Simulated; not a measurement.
# ZrRb2Cl6, r2SCAN: a self-consistent calculation at fixed positions

Program: an electronic-structure code (development build), plane waves with its own PAW datasets. The cell is strained, with displaced atoms. It was generated, and needn't be a real material.

## Input

Lengths are in Å, energies in eV and positions fractional. Keys for the starting density, mixing and convergence are left out.

```yaml
crystal:
  lattice:
    - [0.016836, 5.015056, 4.993831]
    - [5.08292, 0.010437, 5.00023]
    - [5.122229, 5.060764, -0.028872]
  atoms:
    - { symbol: Zr, position: [0.019514, 0.005909, 0.961307] }
    - { symbol: Rb, position: [0.260644, 0.248233, 0.259853] }
    - { symbol: Rb, position: [0.731751, 0.757647, 0.741001] }
    - { symbol: Cl, position: [0.768904, 0.234439, 0.233423] }
    - { symbol: Cl, position: [0.25306, 0.739833, 0.245113] }
    - { symbol: Cl, position: [0.242373, 0.765138, 0.761276] }
    - { symbol: Cl, position: [0.755927, 0.231121, 0.777673] }
    - { symbol: Cl, position: [0.245202, 0.219682, 0.758124] }
    - { symbol: Cl, position: [0.759795, 0.765132, 0.227414] }
kpoints:
  mp_grid: { grid: [3, 3, 3], shift: [0.0, 0.5, 0.5] }
magnetization:
  spin_polarized: false
scf:
  occupations: { method: fermi_dirac, width: 0.0298 }
  lower_state_search: "off"
hamiltonian:
  pseudopotentials: { kind: paw }
  xc: r2scan
basis:
  ecutwfc: 500
```

## Result

- Free energy: -17271.5397 eV per cell, -1919.0600 eV per atom (its zero depends on the PAW datasets)
- Energy extrapolated to zero smearing: -17271.5397 eV per cell
- Valence electrons: 72
- k-points at the start of the run: 14
- Spin: not polarised

Electrons near each atom are the smooth valence density's integral over a sphere (radii in Å: Zr 1.40, Rb 1.40, Cl 1.28). The spheres may overlap, only waves up to 11 Å⁻¹ are summed, and the values aren't ionic charges.

| Atom | Electrons |
|---|---|
| Zr 1 | 10.36 |
| Rb 2 | 7.44 |
| Rb 3 | 7.44 |
| Cl 4 | 6.26 |
| Cl 5 | 6.24 |
| Cl 6 | 6.36 |
| Cl 7 | 6.35 |
| Cl 8 | 6.39 |
| Cl 9 | 6.27 |

Long-wave Fourier components of the smooth valence density, as the integral over the cell of the density times exp(-iG·r), in electrons:

| h k l | d, Å | Re | Im |
|---|---|---|---|
| 0 0 1 | 5.870 | 11.7 | 1.93 |
| 1 1 1 | 5.825 | 14.3 | 0.75 |
| 0 1 0 | 5.810 | 12.9 | -0.13 |
| 1 0 0 | 5.800 | 9.70 | -1.11 |
| 0 1 1 | 5.094 | 6.93 | 3.18 |
| 1 0 1 | 5.032 | 7.13 | 2.03 |
| 1 1 0 | 5.011 | 7.06 | -1.52 |
| 1 1 2 | 3.600 | 8.09 | 4.06 |
| 1 0 -1 | 3.580 | 8.02 | -0.90 |
| 1 2 1 | 3.565 | 8.70 | -0.04 |
| 0 1 -1 | 3.563 | 8.42 | -3.67 |
| 1 -1 0 | 3.560 | 8.30 | 0.65 |
| 2 1 1 | 3.539 | 8.12 | -0.68 |
| 0 1 2 | 3.079 | 5.78 | 2.59 |

This state isn't known to be the ground state.
